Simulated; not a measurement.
# S12Pd2Ta4, PBE: a self-consistent calculation at fixed positions

Program: an electronic-structure code (development build), plane waves with its own PAW datasets. The cell is a slab in vacuum. It was generated, and needn't be a real material.

## Input

Lengths are in Å, energies in eV and positions fractional. Keys for the starting density, mixing and convergence are left out.

```yaml
crystal:
  lattice:
    - [6.271339, 0.0, 0.0]
    - [-1.960598, 9.335289, 0.0]
    - [0.0, 0.0, 21.67545124]
  atoms:
    - { symbol: S, position: [0.704004, 0.768119, 0.42420926] }
    - { symbol: S, position: [0.602844, 0.844039, 0.57265788] }
    - { symbol: S, position: [0.166243, 0.269978, 0.42469292] }
    - { symbol: S, position: [0.055037, 0.304668, 0.5689216] }
    - { symbol: Pd, position: [0.926997, 0.017055, 0.42348342] }
    - { symbol: Pd, position: [0.817454, 0.065471, 0.57354605] }
    - { symbol: S, position: [0.65295, 0.132627, 0.39817571] }
    - { symbol: S, position: [0.52678, 0.169897, 0.53568494] }
    - { symbol: S, position: [0.228644, 0.909311, 0.46218014] }
    - { symbol: S, position: [0.101372, 0.940719, 0.60422866] }
    - { symbol: Ta, position: [0.819866, 0.325622, 0.46949103] }
    - { symbol: Ta, position: [0.719099, 0.383997, 0.61656118] }
    - { symbol: Ta, position: [0.036642, 0.705256, 0.38234375] }
    - { symbol: Ta, position: [0.919906, 0.743662, 0.52685917] }
    - { symbol: S, position: [0.10582, 0.595852, 0.47400172] }
    - { symbol: S, position: [0.97569, 0.633742, 0.62261467] }
    - { symbol: S, position: [0.754129, 0.475604, 0.37738533] }
    - { symbol: S, position: [0.639478, 0.510459, 0.5262185] }
kpoints:
  mp_grid: { grid: [3, 2, 1], shift: [0.0, 0.5, 0.0] }
magnetization:
  spin_polarized: false
scf:
  occupations: { method: fermi_dirac }
hamiltonian:
  pseudopotentials: { kind: paw }
  xc: pbe
basis:
  ecutwfc: 420
```

## Result

- Free energy: -64501.9501 eV per cell, -3583.4417 eV per atom (its zero depends on the PAW datasets)
- Energy extrapolated to zero smearing: -64501.7691 eV per cell
- Valence electrons: 160
- k-points at the start of the run: 3
- Spin: not polarised

Electrons near each atom are the smooth valence density's integral over a sphere (radii in Å: S 1.32, Pd 1.40, Ta 1.40). The spheres may overlap, only waves up to 11 Å⁻¹ are summed, and the values aren't ionic charges.

| Atom | Electrons |
|---|---|
| S 1 | 5.27 |
| S 2 | 5.26 |
| S 3 | 5.13 |
| S 4 | 5.23 |
| Pd 5 | 17.25 |
| Pd 6 | 17.38 |
| S 7 | 5.29 |
| S 8 | 5.24 |
| S 9 | 5.19 |
| S 10 | 5.14 |
| Ta 11 | 11.02 |
| Ta 12 | 10.90 |
| Ta 13 | 11.05 |
| Ta 14 | 11.23 |
| S 15 | 5.54 |
| S 16 | 5.29 |
| S 17 | 5.24 |
| S 18 | 5.41 |

Long-wave Fourier components of the smooth valence density, as its integral over the cell times exp(-iG·r), in electrons:

| h k l | d, Å | Re | Im |
|---|---|---|---|
| 0 0 1 | 21.675 | -138 | -0.96 |
| 0 0 2 | 10.838 | 83.5 | 1.41 |
| 0 1 0 | 9.335 | 13.0 | -1.73 |
| 0 1 1 | 8.574 | -7.27 | 0.89 |
| 0 1 -1 | 8.574 | -18.9 | 3.58 |
| 0 0 3 | 7.225 | -21.6 | -1.08 |
| 0 1 2 | 7.073 | 3.54 | -1.08 |
| 0 1 -2 | 7.073 | 20.1 | -4.89 |
| 1 0 0 | 6.137 | 47.6 | 49.8 |
| 1 0 1 | 5.905 | -46.9 | -49.0 |
| 1 0 -1 | 5.905 | -34.5 | -36.4 |
| 0 1 3 | 5.714 | -0.22 | 1.14 |
| 0 1 -3 | 5.714 | -12.2 | 3.69 |
| 1 -1 0 | 5.694 | -6.05 | -12.2 |

This state isn't known to be the ground state.
